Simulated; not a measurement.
# Mn2K2P2, r2SCAN: a self-consistent calculation at fixed positions

Program: an electronic-structure code (development build), plane waves with its own PAW datasets. The cell matches entry 9008331 of the Crystallography Open Database, at 1.010 times its volume per atom.

## Input

Lengths are in Å, energies in eV and positions fractional. Keys for the starting density, mixing and convergence are left out.

```yaml
crystal:
  lattice:
    - [4.289346, 0.0, 0.0]
    - [0.0, 4.289346, 0.0]
    - [0.0, 0.0, 7.693732]
  atoms:
    - { symbol: Mn, position: [0.0, 0.0, 0.0] }
    - { symbol: Mn, position: [0.5, 0.5, 0.0] }
    - { symbol: K, position: [0.5, 0.0, 0.644] }
    - { symbol: K, position: [0.0, 0.5, 0.356] }
    - { symbol: P, position: [0.5, 0.0, 0.188] }
    - { symbol: P, position: [0.0, 0.5, 0.812] }
kpoints:
  mp_grid: { grid: [4, 4, 3], shift: [0.0, 0.0, 0.5] }
magnetization:
  spin_polarized: false
scf:
  occupations: { method: cold, width: 0.0635 }
  lower_state_search: "off"
hamiltonian:
  pseudopotentials: { kind: paw }
  xc: r2scan
basis:
  ecutwfc: 500
```

## Result

- Free energy: -12409.9315 eV per cell, -2068.3219 eV per atom (its zero depends on the PAW datasets)
- Energy extrapolated to zero smearing: -12409.9316 eV per cell
- Valence electrons: 58
- k-points at the start of the run: 12
- Spin: not polarised

Electrons near each atom are the smooth valence density's integral over a sphere (radii in Å: Mn 1.40, K 1.40, P 1.39). The spheres may overlap, only waves up to 11 Å⁻¹ are summed, and the values aren't ionic charges.

| Atom | Electrons |
|---|---|
| Mn 1 | 14.18 |
| Mn 2 | 14.18 |
| K 3 | 7.87 |
| K 4 | 7.87 |
| P 5 | 4.42 |
| P 6 | 4.42 |

Long-wave Fourier components of the smooth valence density, as its integral over the cell times exp(-iG·r), in electrons:

| h k l | d, Å | Re | Im |
|---|---|---|---|
| 0 0 1 | 7.694 | 21.7 | 0.00 |
| 0 0 2 | 3.847 | 16.5 | 0.00 |
| 0 1 1 | 3.746 | 0.00 | 4.44 |
| 0 1 -1 | 3.746 | 0.00 | -4.44 |
| 1 0 1 | 3.746 | 0.00 | -4.44 |
| 1 0 -1 | 3.746 | 0.00 | 4.44 |
| 1 1 0 | 3.033 | 6.97 | 0.00 |
| 1 -1 0 | 3.033 | 6.97 | 0.00 |
| 0 1 2 | 2.864 | 0.00 | -11.5 |
| 0 1 -2 | 2.864 | 0.00 | 11.5 |
| 1 0 2 | 2.864 | 0.00 | 11.5 |
| 1 0 -2 | 2.864 | 0.00 | -11.5 |
| 1 1 1 | 2.822 | 24.8 | 0.00 |
| 1 1 -1 | 2.822 | 24.8 | 0.00 |

This state isn't known to be the ground state.
